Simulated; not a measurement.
# Pd2Zr4, PBE: a self-consistent calculation at fixed positions

Program: an electronic-structure code (development build), plane waves with its own PAW datasets. The cell is a known structure type with other elements put in, at an estimated volume. It was generated, and needn't be a real material.

## Input

Lengths are in Å, energies in eV and positions fractional. Keys for the starting density, mixing and convergence are left out.

```yaml
crystal:
  lattice:
    - [0.0, 0.0, 5.155749]
    - [3.186479, -3.186479, 2.577874]
    - [3.186479, 3.186479, -2.577874]
  atoms:
    - { symbol: Pd, position: [0.25, 0.0, 0.0] }
    - { symbol: Pd, position: [0.75, 0.0, 0.0] }
    - { symbol: Zr, position: [0.66, 0.5, 0.82] }
    - { symbol: Zr, position: [0.16, 0.18, 0.5] }
    - { symbol: Zr, position: [0.34, 0.5, 0.18] }
    - { symbol: Zr, position: [0.84, 0.82, 0.5] }
kpoints:
  mp_grid: { grid: [5, 4, 4], shift: [0.0, 0.5, 0.5] }
magnetization:
  spin_polarized: false
scf:
  occupations: { method: fermi_dirac }
  lower_state_search: "off"
hamiltonian:
  pseudopotentials: { kind: paw }
  xc: pbe
basis:
  ecutwfc: 420
```

## Result

- Free energy: -30682.6875 eV per cell, -5113.7812 eV per atom (its zero depends on the PAW datasets)
- Energy extrapolated to zero smearing: -30682.5962 eV per cell
- Valence electrons: 84
- k-points at the start of the run: 26
- Spin: not polarised

Electrons near each atom are the smooth valence density's integral over a sphere (radii in Å: Pd 1.40, Zr 1.40). The spheres may overlap, only waves up to 11 Å⁻¹ are summed, and the values aren't ionic charges.

| Atom | Electrons |
|---|---|
| Pd 1 | 17.87 |
| Pd 2 | 17.87 |
| Zr 3 | 10.31 |
| Zr 4 | 10.31 |
| Zr 5 | 10.31 |
| Zr 6 | 10.31 |

Long-wave Fourier components of the smooth valence density, as the integral over the cell of the density times exp(-iG·r), in electrons:

| h k l | d, Å | Re | Im |
|---|---|---|---|
| 0 0 1 | 4.506 | 19.5 | 0.00 |
| 0 1 0 | 4.506 | 19.5 | 0.00 |
| 0 1 1 | 3.187 | 13.5 | 0.00 |
| 0 1 -1 | 3.187 | 13.5 | 0.00 |
| 2 1 -1 | 2.578 | -0.88 | 0.00 |
| 1 -1 -1 | 2.494 | -14.1 | 0.00 |
| 1 0 1 | 2.494 | -14.1 | 0.00 |
| 1 0 -2 | 2.494 | 14.1 | 0.00 |
| 1 1 1 | 2.494 | 14.1 | 0.00 |
| 1 1 -2 | 2.494 | -14.1 | 0.00 |
| 1 2 0 | 2.494 | -14.1 | 0.00 |
| 1 2 -1 | 2.494 | 14.1 | 0.00 |
| 1 -1 0 | 2.494 | 14.1 | 0.00 |
| 0 0 2 | 2.253 | 20.1 | 0.00 |

This state isn't known to be the ground state.
